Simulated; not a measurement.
# K2ScF6Na, r2SCANh: a self-consistent calculation at fixed positions

Program: an electronic-structure code (development build), plane waves with its own PAW datasets. The cell matches entry 4344485 of the Crystallography Open Database, at 0.984 times its volume per atom.

## Input

Lengths are in Å, energies in eV and positions fractional. Keys for the starting density, mixing and convergence are left out.

```yaml
crystal:
  lattice:
    - [0.0, 4.212374, 4.212374]
    - [4.212374, 0.0, 4.212374]
    - [4.212374, 4.212374, 0.0]
  atoms:
    - { symbol: K, position: [0.25, 0.25, 0.25] }
    - { symbol: K, position: [0.75, 0.75, 0.75] }
    - { symbol: Sc, position: [0.0, 0.0, 0.0] }
    - { symbol: F, position: [0.7658, 0.2342, 0.2342] }
    - { symbol: F, position: [0.2342, 0.7658, 0.2342] }
    - { symbol: F, position: [0.2342, 0.7658, 0.7658] }
    - { symbol: F, position: [0.7658, 0.2342, 0.7658] }
    - { symbol: F, position: [0.2342, 0.2342, 0.7658] }
    - { symbol: F, position: [0.7658, 0.7658, 0.2342] }
    - { symbol: Na, position: [0.5, 0.5, 0.5] }
kpoints:
  mp_grid: { grid: [2, 2, 2], shift: [0, 0, 0] }
magnetization:
  spin_polarized: false
scf:
  occupations: { method: fermi_dirac }
hamiltonian:
  pseudopotentials: { kind: paw }
  xc: r2scanh
basis:
  ecutwfc: 500
```

## Result

The hybrid ran on the mesh above. Its free energy and density were then corrected to a 4×4×4 mesh, by adding the change that an r2SCAN run showed between the two meshes.

- Free energy: -11589.6010 eV per cell, -1158.9601 eV per atom (its zero depends on the PAW datasets)
- Valence electrons: 80
- k-points at the start of the run: 3
- Spin: not polarised

Electrons near each atom are the smooth valence density's integral over a sphere (radii in Å: K 1.40, Sc 1.40, F 0.96, Na 1.40). The spheres may overlap, only waves up to 11 Å⁻¹ are summed, and the values aren't ionic charges.

| Atom | Electrons |
|---|---|
| K 1 | 7.79 |
| K 2 | 7.79 |
| Sc 3 | 10.48 |
| F 4 | 6.78 |
| F 5 | 6.78 |
| F 6 | 6.78 |
| F 7 | 6.78 |
| F 8 | 6.78 |
| F 9 | 6.78 |
| Na 10 | 8.51 |

Long-wave Fourier components of the smooth valence density, as its integral over the cell times exp(-iG·r), in electrons:

| h k l | d, Å | Re | Im |
|---|---|---|---|
| 0 0 1 | 4.864 | 4.46 | 0.00 |
| 0 1 0 | 4.864 | 4.46 | 0.00 |
| 1 0 0 | 4.864 | 4.46 | 0.00 |
| 1 1 1 | 4.864 | 4.46 | 0.00 |
| 0 1 1 | 4.212 | 15.4 | 0.00 |
| 1 0 1 | 4.212 | 15.4 | 0.00 |
| 1 1 0 | 4.212 | 15.4 | 0.00 |
| 0 1 -1 | 2.979 | 12.2 | 0.00 |
| 1 0 -1 | 2.979 | 12.2 | 0.00 |
| 1 1 2 | 2.979 | 12.2 | 0.00 |
| 1 2 1 | 2.979 | 12.2 | 0.00 |
| 1 -1 0 | 2.979 | 12.2 | 0.00 |
| 2 1 1 | 2.979 | 12.2 | 0.00 |
| 1 1 -1 | 2.540 | -1.77 | 0.00 |

This state isn't known to be the ground state.
